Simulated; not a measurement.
# F6BaPb, PBE: a self-consistent calculation at fixed positions

Program: an electronic-structure code (development build), plane waves with its own PAW datasets. The cell matches entry 1537422 of the Crystallography Open Database, at 1.016 times its volume per atom.

## Input

Lengths are in Å, energies in eV and positions fractional. Keys for the starting density, mixing and convergence are left out.

```yaml
crystal:
  lattice:
    - [5.007017, 0.0, 0.0]
    - [-0.595453, 4.971485, 0.0]
    - [-0.595453, -0.671031, 4.925989]
  atoms:
    - { symbol: F, position: [0.272, 0.272, 0.861] }
    - { symbol: F, position: [0.861, 0.272, 0.272] }
    - { symbol: F, position: [0.272, 0.861, 0.272] }
    - { symbol: F, position: [0.728, 0.728, 0.139] }
    - { symbol: F, position: [0.728, 0.139, 0.728] }
    - { symbol: F, position: [0.139, 0.728, 0.728] }
    - { symbol: Ba, position: [0.5, 0.5, 0.5] }
    - { symbol: Pb, position: [0.0, 0.0, 0.0] }
kpoints:
  mp_grid: { grid: [4, 4, 4], shift: [0.5, 0.5, 0.5] }
magnetization:
  spin_polarized: false
scf:
  occupations: { method: fermi_dirac, width: 0.0974 }
  lower_state_search: "off"
hamiltonian:
  pseudopotentials: { kind: paw }
  xc: pbe
basis:
  ecutwfc: 420
```

## Result

- Free energy: -22709.8205 eV per cell, -2838.7276 eV per atom (its zero depends on the PAW datasets)
- Energy extrapolated to zero smearing: -22709.8205 eV per cell
- Valence electrons: 66
- k-points at the start of the run: 10
- Spin: not polarised

Electrons near each atom are the smooth valence density's integral over a sphere (radii in Å: F 0.96, Ba 1.40, Pb 1.40). The spheres may overlap, only waves up to 11 Å⁻¹ are summed, and the values aren't ionic charges.

| Atom | Electrons |
|---|---|
| F 1 | 6.71 |
| F 2 | 6.71 |
| F 3 | 6.71 |
| F 4 | 6.71 |
| F 5 | 6.71 |
| F 6 | 6.71 |
| Ba 7 | 7.37 |
| Pb 8 | 12.38 |

Long-wave Fourier components of the smooth valence density, as the integral over the cell of the density times exp(-iG·r), in electrons:

| h k l | d, Å | Re | Im |
|---|---|---|---|
| 0 0 1 | 4.926 | 8.88 | 0.00 |
| 0 1 0 | 4.926 | 8.88 | 0.00 |
| 1 0 0 | 4.926 | 8.88 | 0.00 |
| 0 1 -1 | 3.745 | 5.14 | 0.00 |
| 1 -1 0 | 3.745 | 5.14 | 0.00 |
| 1 0 -1 | 3.745 | 5.14 | 0.00 |
| 1 0 1 | 3.269 | 16.4 | 0.00 |
| 0 1 1 | 3.269 | 16.4 | 0.00 |
| 1 1 0 | 3.269 | 16.4 | 0.00 |
| 1 -1 1 | 2.981 | 13.5 | 0.00 |
| 1 1 -1 | 2.981 | 13.5 | 0.00 |
| 1 -1 -1 | 2.981 | 13.5 | 0.00 |
| 1 1 1 | 2.524 | -20.7 | 0.00 |
| 0 0 2 | 2.463 | -12.1 | 0.00 |

This state isn't known to be the ground state.
